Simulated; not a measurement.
# Ba2Mg2F8Cd4N8Cl8, a composed functional: a self-consistent calculation at fixed positions

Program: an electronic-structure code (development build), plane waves with its own PAW datasets. The cell is a stack of two films. It was generated, and needn't be a real material.

## Input

Lengths are in Å, energies in eV and positions fractional. Keys for the starting density, mixing and convergence are left out.

```yaml
crystal:
  lattice:
    - [4.092186, 0.014959, -0.003234]
    - [-0.021541, -5.91547, -0.03352]
    - [-0.025059, 0.180399, 31.594519]
  atoms:
    - { symbol: Ba, position: [0.07508, 0.885226, 0.065356] }
    - { symbol: Ba, position: [0.578809, 0.339915, 0.164283] }
    - { symbol: Mg, position: [0.597533, 0.406236, 0.037104] }
    - { symbol: Mg, position: [0.065939, 0.913868, 0.195669] }
    - { symbol: F, position: [0.575789, 0.567548, 0.091875] }
    - { symbol: F, position: [0.082651, 0.075601, 0.144945] }
    - { symbol: F, position: [0.597307, 0.117238, 0.076361] }
    - { symbol: F, position: [0.10426, 0.59948, 0.157814] }
    - { symbol: F, position: [0.555603, 0.675825, 0.010045] }
    - { symbol: F, position: [0.091642, 0.192739, 0.226654] }
    - { symbol: F, position: [0.103608, 0.393111, 0.03629] }
    - { symbol: F, position: [0.586878, 0.922901, 0.197897] }
    - { symbol: Cd, position: [0.699692, 0.471644, 0.271711] }
    - { symbol: Cd, position: [0.755931, 0.468858, 0.448052] }
    - { symbol: Cd, position: [0.776032, 0.446397, 0.636434] }
    - { symbol: Cd, position: [0.75643, 0.459164, 0.817538] }
    - { symbol: "N", position: [0.747375, 0.225092, 0.318987] }
    - { symbol: "N", position: [0.752136, 0.213713, 0.502287] }
    - { symbol: "N", position: [0.706034, 0.210531, 0.684899] }
    - { symbol: "N", position: [0.778465, 0.207264, 0.865901] }
    - { symbol: "N", position: [0.725866, 0.723718, 0.405433] }
    - { symbol: "N", position: [0.730381, 0.736312, 0.5933] }
    - { symbol: "N", position: [0.745282, 0.700948, 0.775574] }
    - { symbol: "N", position: [0.767683, 0.678653, 0.954749] }
    - { symbol: Cl, position: [0.24027, 0.726447, 0.314465] }
    - { symbol: Cl, position: [0.281987, 0.708667, 0.499384] }
    - { symbol: Cl, position: [0.242254, 0.683363, 0.679732] }
    - { symbol: Cl, position: [0.263184, 0.666732, 0.859562] }
    - { symbol: Cl, position: [0.239545, 0.238367, 0.414705] }
    - { symbol: Cl, position: [0.261587, 0.239501, 0.595798] }
    - { symbol: Cl, position: [0.236402, 0.215842, 0.77729] }
    - { symbol: Cl, position: [0.218796, 0.221825, 0.96096] }
kpoints:
  mp_grid: { grid: [5, 3, 1], shift: [0.0, 0.5, 0.0] }
magnetization:
  spin_polarized: false
scf:
  occupations: { method: cold, width: 0.0228 }
  lower_state_search: "off"
hamiltonian:
  pseudopotentials: { kind: paw }
  xc: { exchange: slater, correlation: pbe }
basis:
  ecutwfc: 420
```

## Result

- Free energy: -64845.5520 eV per cell, -2026.4235 eV per atom (its zero depends on the PAW datasets)
- Energy extrapolated to zero smearing: -64845.5516 eV per cell
- Valence electrons: 272
- k-points at the start of the run: 8
- Spin: not polarised

Electrons near each atom are the smooth valence density's integral over a sphere (radii in Å: Ba 1.40, Mg 1.40, F 0.96, Cd 1.40, N 1.02, Cl 1.28). The spheres may overlap, only waves up to 11 Å⁻¹ are summed, and the values aren't ionic charges.

| Atom | Electrons |
|---|---|
| Ba 1 | 7.32 |
| Ba 2 | 7.35 |
| Mg 3 | 9.79 |
| Mg 4 | 9.76 |
| F 5 | 6.66 |
| F 6 | 6.70 |
| F 7 | 6.68 |
| F 8 | 6.65 |
| F 9 | 6.61 |
| F 10 | 6.64 |
| F 11 | 6.67 |
| F 12 | 6.67 |
| Cd 13 | 18.61 |
| Cd 14 | 18.75 |
| Cd 15 | 18.74 |
| Cd 16 | 18.90 |
| N 17 | 4.13 |
| N 18 | 4.03 |
| N 19 | 4.11 |
| N 20 | 4.09 |
| N 21 | 4.15 |
| N 22 | 4.06 |
| N 23 | 4.21 |
| N 24 | 3.93 |
| Cl 25 | 5.94 |
| Cl 26 | 5.89 |
| Cl 27 | 5.92 |
| Cl 28 | 5.95 |
| Cl 29 | 5.97 |
| Cl 30 | 5.96 |
| Cl 31 | 5.93 |
| Cl 32 | 5.91 |

Long-wave Fourier components of the smooth valence density, as its integral over the cell times exp(-iG·r), in electrons:

| h k l | d, Å | Re | Im |
|---|---|---|---|
| 0 0 1 | 31.593 | 17.4 | -26.6 |
| 0 0 2 | 15.796 | -9.87 | -27.9 |
| 0 0 3 | 10.531 | -14.9 | -12.4 |
| 0 0 4 | 7.898 | 0.72 | -4.53 |
| 0 0 5 | 6.319 | 31.9 | -64.1 |
| 0 1 0 | 5.915 | -71.9 | -22.6 |
| 0 1 -1 | 5.826 | 12.2 | 20.2 |
| 0 1 1 | 5.802 | 16.8 | -15.2 |
| 0 1 -2 | 5.560 | -1.75 | 18.7 |
| 0 1 2 | 5.519 | -5.82 | -12.6 |
| 0 0 6 | 5.266 | 20.5 | 33.2 |
| 0 1 -3 | 5.183 | -12.3 | -6.80 |
| 0 1 3 | 5.132 | -13.1 | 6.21 |
| 0 1 -4 | 4.761 | 0.23 | -17.8 |

This state isn't known to be the ground state.
